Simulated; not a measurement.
# FeSe, PBE: a self-consistent calculation at fixed positions

Program: an electronic-structure code (development build), plane waves with its own PAW datasets. The cell is a known structure type with other elements put in, then strained and with its atoms displaced. It was generated, and needn't be a real material.

## Input

Lengths are in Å, energies in eV and positions fractional. Keys for the starting density, mixing and convergence are left out.

```yaml
crystal:
  lattice:
    - [-0.003828, 2.81918, 2.819373]
    - [2.824737, -0.007869, 2.823415]
    - [2.819752, 2.818237, -0.002885]
  atoms:
    - { symbol: Fe, position: [0.986204, 0.052821, 0.988705] }
    - { symbol: Se, position: [0.236159, 0.187883, 0.331235] }
kpoints:
  mp_grid: { grid: [6, 6, 6], shift: [0.0, 0.5, 0.0] }
magnetization:
  spin_polarized: false
scf:
  occupations: { method: fermi_dirac }
  lower_state_search: "off"
hamiltonian:
  pseudopotentials: { kind: paw }
  xc: pbe
basis:
  ecutwfc: 420
```

## Result

- Free energy: -9948.5569 eV per cell, -4974.2784 eV per atom (its zero depends on the PAW datasets)
- Energy extrapolated to zero smearing: -9948.4911 eV per cell
- Valence electrons: 32
- k-points at the start of the run: 108
- Spin: not polarised

Electrons near each atom are the smooth valence density's integral over a sphere (radii in Å: Fe 1.40, Se 1.40). The spheres may overlap, only waves up to 11 Å⁻¹ are summed, and the values aren't ionic charges.

| Atom | Electrons |
|---|---|
| Fe 1 | 15.60 |
| Se 2 | 15.13 |

Long-wave Fourier components of the smooth valence density, as the integral over the cell of the density times exp(-iG·r), in electrons:

| h k l | d, Å | Re | Im |
|---|---|---|---|
| 0 1 0 | 3.267 | 15.6 | -14.5 |
| 1 0 0 | 3.260 | 12.9 | -10.3 |
| 0 0 1 | 3.259 | 6.31 | -9.06 |
| 1 1 1 | 3.254 | 12.1 | 9.33 |
| 0 1 1 | 2.824 | 0.32 | -1.57 |
| 1 1 0 | 2.823 | 1.45 | -7.50 |
| 1 0 1 | 2.823 | 1.40 | 6.04 |
| 1 -1 0 | 2.000 | 15.2 | 1.11 |
| 0 1 -1 | 1.998 | 12.6 | 2.77 |
| 1 2 1 | 1.997 | 14.7 | -1.38 |
| 1 0 -1 | 1.996 | 14.8 | 4.46 |
| 2 1 1 | 1.994 | 16.1 | -0.32 |
| 1 1 2 | 1.993 | 14.9 | -4.84 |
| 0 2 1 | 1.705 | 4.10 | 2.32 |

This state isn't known to be the ground state. Spin polarisation was switched off, and a magnetic state may lie much lower.
